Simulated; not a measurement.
# Li2SnCu, PBE: a self-consistent calculation at fixed positions

Program: an electronic-structure code (development build), plane waves with its own PAW datasets. The cell is strained, with displaced atoms. It was generated, and needn't be a real material.

## Input

Lengths are in Å, energies in eV and positions fractional. Keys for the starting density, mixing and convergence are left out.

```yaml
crystal:
  lattice:
    - [-0.046791, 3.247434, 3.157704]
    - [2.979725, 0.085158, 3.025756]
    - [3.08265, 3.218411, -0.017767]
  atoms:
    - { symbol: Li, position: [0.459138, 0.506529, 0.522596] }
    - { symbol: Sn, position: [0.006028, 0.987913, 0.920079] }
    - { symbol: Cu, position: [0.736715, 0.783783, 0.759556] }
    - { symbol: Li, position: [0.266659, 0.256257, 0.27388] }
kpoints:
  mp_grid: { grid: [5, 5, 5], shift: [0.5, 0.0, 0.5] }
magnetization:
  spin_polarized: false
scf:
  occupations: { method: fermi_dirac }
  lower_state_search: "off"
hamiltonian:
  pseudopotentials: { kind: paw }
  xc: pbe
basis:
  ecutwfc: 420
```

## Result

- Free energy: -13059.1789 eV per cell, -3264.7947 eV per atom (its zero depends on the PAW datasets)
- Energy extrapolated to zero smearing: -13059.1607 eV per cell
- Valence electrons: 39
- k-points at the start of the run: 63
- Spin: not polarised

Electrons near each atom are the smooth valence density's integral over a sphere (radii in Å: Li 1.40, Sn 1.40, Cu 1.40). The spheres may overlap, only waves up to 11 Å⁻¹ are summed, and the values aren't ionic charges.

| Atom | Electrons |
|---|---|
| Li 1 | 2.87 |
| Sn 2 | 12.49 |
| Cu 3 | 18.65 |
| Li 4 | 3.04 |

Long-wave Fourier components of the smooth valence density, as the integral over the cell of the density times exp(-iG·r), in electrons:

| h k l | d, Å | Re | Im |
|---|---|---|---|
| 1 0 0 | 3.675 | 5.99 | 12.8 |
| 0 0 1 | 3.632 | 6.87 | 18.5 |
| 1 1 1 | 3.598 | 3.65 | -8.73 |
| 0 1 0 | 3.471 | 10.3 | 13.9 |
| 1 0 1 | 3.188 | -7.21 | 4.23 |
| 1 1 0 | 3.096 | -6.30 | 2.91 |
| 0 1 1 | 3.051 | -7.20 | 8.50 |
| 2 1 1 | 2.263 | 20.5 | 1.46 |
| 1 0 -1 | 2.229 | 20.2 | -0.62 |
| 1 1 2 | 2.226 | 17.8 | 1.30 |
| 1 -1 0 | 2.183 | 20.3 | 3.21 |
| 0 1 -1 | 2.181 | 20.3 | -3.91 |
| 1 2 1 | 2.122 | 18.4 | -1.86 |
| 2 1 2 | 1.931 | 2.27 | 13.5 |

This state isn't known to be the ground state.
